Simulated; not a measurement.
# TeRb2Cl6, r2SCAN: a self-consistent calculation at fixed positions

Program: an electronic-structure code (development build), plane waves with its own PAW datasets. The cell is strained, with displaced atoms. It was generated, and needn't be a real material.

## Input

Lengths are in Å, energies in eV and positions fractional. Keys for the starting density, mixing and convergence are left out.

```yaml
crystal:
  lattice:
    - [0.267836, 4.978572, 4.860824]
    - [5.19996, 0.082277, 5.046382]
    - [5.270351, 5.234522, 0.011886]
  atoms:
    - { symbol: Te, position: [0.036833, 0.018531, 0.960128] }
    - { symbol: Rb, position: [0.24863, 0.272006, 0.233126] }
    - { symbol: Rb, position: [0.74318, 0.735967, 0.762982] }
    - { symbol: Cl, position: [0.783241, 0.21619, 0.288693] }
    - { symbol: Cl, position: [0.296131, 0.727903, 0.229012] }
    - { symbol: Cl, position: [0.266619, 0.773789, 0.745096] }
    - { symbol: Cl, position: [0.746032, 0.280489, 0.770086] }
    - { symbol: Cl, position: [0.238234, 0.273913, 0.743328] }
    - { symbol: Cl, position: [0.796454, 0.706049, 0.272094] }
kpoints:
  mp_grid: { grid: [3, 3, 3], shift: [0.0, 0.0, 0.5] }
magnetization:
  spin_polarized: false
scf:
  occupations: { method: fermi_dirac }
  lower_state_search: "off"
hamiltonian:
  pseudopotentials: { kind: paw }
  xc: r2scan
basis:
  ecutwfc: 500
```

## Result

- Free energy: -20064.1800 eV per cell, -2229.3533 eV per atom (its zero depends on the PAW datasets)
- Energy extrapolated to zero smearing: -20064.1800 eV per cell
- Valence electrons: 76
- k-points at the start of the run: 14
- Spin: not polarised

Electrons near each atom are the smooth valence density's integral over a sphere (radii in Å: Te 1.40, Rb 1.40, Cl 1.28). The spheres may overlap, only waves up to 11 Å⁻¹ are summed, and the values aren't ionic charges.

| Atom | Electrons |
|---|---|
| Te 1 | 13.98 |
| Rb 2 | 7.46 |
| Rb 3 | 7.46 |
| Cl 4 | 6.19 |
| Cl 5 | 6.19 |
| Cl 6 | 6.27 |
| Cl 7 | 6.24 |
| Cl 8 | 6.30 |
| Cl 9 | 6.20 |

Long-wave Fourier components of the smooth valence density, as the integral over the cell of the density times exp(-iG·r), in electrons:

| h k l | d, Å | Re | Im |
|---|---|---|---|
| 1 1 1 | 5.947 | 16.0 | -1.65 |
| 0 0 1 | 5.930 | 13.1 | 3.06 |
| 0 1 0 | 5.829 | 9.27 | -1.40 |
| 1 0 0 | 5.544 | 13.4 | -2.82 |
| 0 1 1 | 5.090 | 10.0 | 2.63 |
| 1 0 1 | 5.054 | 9.62 | -3.40 |
| 1 1 0 | 4.942 | 9.62 | -6.85 |
| 1 1 2 | 3.714 | 12.8 | 4.95 |
| 1 2 1 | 3.621 | 11.4 | -1.88 |
| 0 1 -1 | 3.600 | 10.8 | -3.71 |
| 1 0 -1 | 3.475 | 10.1 | -4.83 |
| 1 -1 0 | 3.471 | 11.5 | 0.36 |
| 2 1 1 | 3.471 | 11.2 | -2.05 |
| 1 2 2 | 3.143 | 11.4 | -0.03 |

This state isn't known to be the ground state.
